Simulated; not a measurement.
# InCd, a composed functional: a self-consistent calculation at fixed positions

Program: an electronic-structure code (development build), plane waves with its own PAW datasets. The cell is a known structure type with other elements put in, then strained and with its atoms displaced. It was generated, and needn't be a real material.

## Input

Lengths are in Å, energies in eV and positions fractional. Keys for the starting density, mixing and convergence are left out.

```yaml
crystal:
  lattice:
    - [3.596596, -0.02116, -0.042002]
    - [-1.816623, 2.985634, -0.027934]
    - [-1.856019, 0.93283, 4.176358]
  atoms:
    - { symbol: In, position: [0.525619, 0.52027, 0.487867] }
    - { symbol: Cd, position: [0.029937, 0.931502, 0.092219] }
kpoints:
  mp_grid: { grid: [6, 6, 4], shift: [0.0, 0.0, 0.0] }
magnetization:
  spin_polarized: false
scf:
  occupations: { method: methfessel_paxton, width: 0.0345 }
  lower_state_search: "off"
hamiltonian:
  pseudopotentials: { kind: paw }
  xc: { exchange: { rpbe: 0.52, b88: 0.48 }, correlation: pbe }
basis:
  ecutwfc: 420
```

## Result

- Free energy: -13878.2608 eV per cell, -6939.1304 eV per atom (its zero depends on the PAW datasets)
- Energy extrapolated to zero smearing: -13878.2608 eV per cell
- Valence electrons: 33
- k-points at the start of the run: 76
- Spin: not polarised

Electrons near each atom are the smooth valence density's integral over a sphere (radii in Å: In 1.40, Cd 1.40). The spheres may overlap, only waves up to 11 Å⁻¹ are summed, and the values aren't ionic charges.

| Atom | Electrons |
|---|---|
| In 1 | 11.61 |
| Cd 2 | 18.93 |

Long-wave Fourier components of the smooth valence density, as its integral over the cell times exp(-iG·r), in electrons:

| h k l | d, Å | Re | Im |
|---|---|---|---|
| 0 0 1 | 4.169 | 3.89 | -9.49 |
| 1 -1 -1 | 3.006 | 5.93 | 0.31 |
| 1 0 0 | 2.947 | 5.71 | -1.30 |
| 0 1 0 | 2.915 | 4.67 | 6.46 |
| 1 0 -1 | 2.791 | 18.6 | 3.22 |
| 1 -1 0 | 2.769 | 17.3 | -7.61 |
| 0 1 1 | 2.651 | 18.8 | -2.18 |
| 1 -1 -2 | 2.203 | 14.1 | 4.30 |
| 0 1 -1 | 2.192 | 10.7 | 7.58 |
| 1 0 1 | 2.147 | 12.3 | -7.39 |
| 0 0 2 | 2.084 | 8.72 | -8.07 |
| 1 0 -2 | 1.974 | 0.68 | 8.95 |
| 1 -1 1 | 1.942 | -1.32 | -8.49 |
| 0 1 2 | 1.884 | 2.03 | -5.84 |

This state isn't known to be the ground state.
